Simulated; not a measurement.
# Ba2ZnN2, a composed functional: a self-consistent calculation at fixed positions

Program: an electronic-structure code (development build), plane waves with its own PAW datasets. The cell is strained, with displaced atoms. It was generated, and needn't be a real material.

## Input

Lengths are in Å, energies in eV and positions fractional. Keys for the starting density, mixing and convergence are left out.

```yaml
crystal:
  lattice:
    - [-0.00408, 4.203679, -0.03655]
    - [4.168041, -0.00408, -0.022378]
    - [2.117162, 2.157261, -6.491666]
  atoms:
    - { symbol: Ba, position: [0.349963, 0.36364, 0.30694] }
    - { symbol: Ba, position: [0.684064, 0.670071, 0.67881] }
    - { symbol: Zn, position: [0.004251, 0.004081, 0.992222] }
    - { symbol: "N", position: [0.153477, 0.125645, 0.730907] }
    - { symbol: "N", position: [0.878867, 0.881044, 0.298898] }
kpoints:
  mp_grid: { grid: [3, 3, 2], shift: [0, 0, 0] }
magnetization:
  spin_polarized: false
scf:
  occupations: { method: fermi_dirac }
hamiltonian:
  pseudopotentials: { kind: paw }
  xc:
    exchange: pbe
    correlation: pbe
    exx: { coeff: 0.358, omega: 0.147 }
basis:
  ecutwfc: 420
```

## Result

The hybrid ran on the mesh above. Its free energy and density were then corrected to a 5×5×3 mesh, by adding the change that a PBE run showed between the two meshes.

- Free energy: -16001.0871 eV per cell, -3200.2174 eV per atom (its zero depends on the PAW datasets)
- Valence electrons: 42
- k-points at the start of the run: 10
- Spin: not polarised

Electrons near each atom are the smooth valence density's integral over a sphere (radii in Å: Ba 1.40, Zn 1.40, N 1.02). The spheres may overlap, only waves up to 11 Å⁻¹ are summed, and the values aren't ionic charges.

| Atom | Electrons |
|---|---|
| Ba 1 | 7.37 |
| Ba 2 | 7.42 |
| Zn 3 | 12.10 |
| N 4 | 4.87 |
| N 5 | 4.72 |

Long-wave Fourier components of the smooth valence density, as its integral over the cell times exp(-iG·r), in electrons:

| h k l | d, Å | Re | Im |
|---|---|---|---|
| 0 0 1 | 6.461 | 2.79 | 0.47 |
| 1 0 1 | 4.018 | 8.46 | -0.44 |
| 0 1 1 | 3.979 | 8.59 | 0.01 |
| 1 0 0 | 3.977 | 10.0 | -0.24 |
| 0 1 0 | 3.954 | 9.91 | 0.28 |
| 0 0 2 | 3.231 | -3.85 | 1.73 |
| 1 0 2 | 3.035 | 9.02 | 2.33 |
| 0 1 2 | 3.012 | 8.70 | 1.88 |
| 1 0 -1 | 2.982 | 8.86 | -1.62 |
| 0 1 -1 | 2.979 | 9.10 | -2.05 |
| 1 -1 0 | 2.963 | 22.0 | -0.58 |
| 1 1 1 | 2.956 | 21.7 | -2.62 |
| 1 1 2 | 2.709 | 3.72 | 1.33 |
| 1 -1 1 | 2.698 | 5.41 | 0.46 |

This state isn't known to be the ground state.
